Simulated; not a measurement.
# WSr, a composed functional: a self-consistent calculation at fixed positions

Program: an electronic-structure code (development build), plane waves with its own PAW datasets. The cell is a known structure type with other elements put in, at an estimated volume. It was generated, and needn't be a real material.

## Input

Lengths are in Å, energies in eV and positions fractional. Keys for the starting density, mixing and convergence are left out.

```yaml
crystal:
  lattice:
    - [1.85387147, 3.21099782, 0.0]
    - [-1.85387147, 3.21099782, 0.0]
    - [0.0, 0.0, 3.61249246]
  atoms:
    - { symbol: W, position: [0.0, 0.0, 0.0], spin: 1.0 }
    - { symbol: Sr, position: [0.6667, 0.6666, 0.5], spin: 0.0 }
kpoints:
  mp_grid: { grid: [6, 6, 5], shift: [0, 0, 0] }
magnetization:
  spin_polarized: true
scf:
  occupations: { method: gaussian, width: 0.1943 }
hamiltonian:
  pseudopotentials: { kind: paw }
  xc:
    exchange: pbe
    correlation: pbe
    exx: [{ coeff: 0.189, omega: 0.94 }, { coeff: 0.075 }]
basis:
  ecutwfc: 420
```

## Result

- Free energy: -13924.2361 eV per cell, -6962.1181 eV per atom (its zero depends on the PAW datasets)
- Energy extrapolated to zero smearing: -13924.2264 eV per cell
- Valence electrons: 24
- k-points at the start of the run: 39
- Spin: collinear
- Total spin moment of the cell: about 2.1 μB

Electrons near each atom are the smooth valence density's integral over a sphere (radii in Å: W 1.40, Sr 1.40). The spheres may overlap, only waves up to 11 Å⁻¹ are summed, and the values aren't ionic charges. The spin moments are the program's own, from other spheres that don't overlap.

| Atom | Electrons | Spin moment, μB |
|---|---|---|
| W 1 | 12.39 | 1.43 |
| Sr 2 | 8.63 | 0.15 |

Long-wave Fourier components of the smooth valence density, as its integral over the cell times exp(-iG·r), in electrons:

| h k l | d, Å | Re | Im |
|---|---|---|---|
| 0 0 1 | 3.612 | 3.13 | 0.00 |
| 0 1 0 | 3.211 | 5.36 | 4.35 |
| 1 0 0 | 3.211 | 5.37 | 4.35 |
| 1 1 0 | 3.211 | 5.37 | -4.35 |
| 0 1 1 | 2.400 | 7.03 | -2.91 |
| 0 1 -1 | 2.400 | 7.03 | -2.91 |
| 1 1 1 | 2.400 | 7.03 | 2.91 |
| 1 1 -1 | 2.400 | 7.03 | 2.91 |
| 1 0 1 | 2.400 | 7.03 | -2.91 |
| 1 0 -1 | 2.400 | 7.03 | -2.91 |
| 1 2 0 | 1.854 | 5.27 | 0.00 |
| 1 -1 0 | 1.854 | 5.27 | 0.00 |
| 2 1 0 | 1.854 | 5.27 | 0.00 |
| 0 0 2 | 1.806 | 4.76 | 0.00 |

This state isn't known to be the ground state.
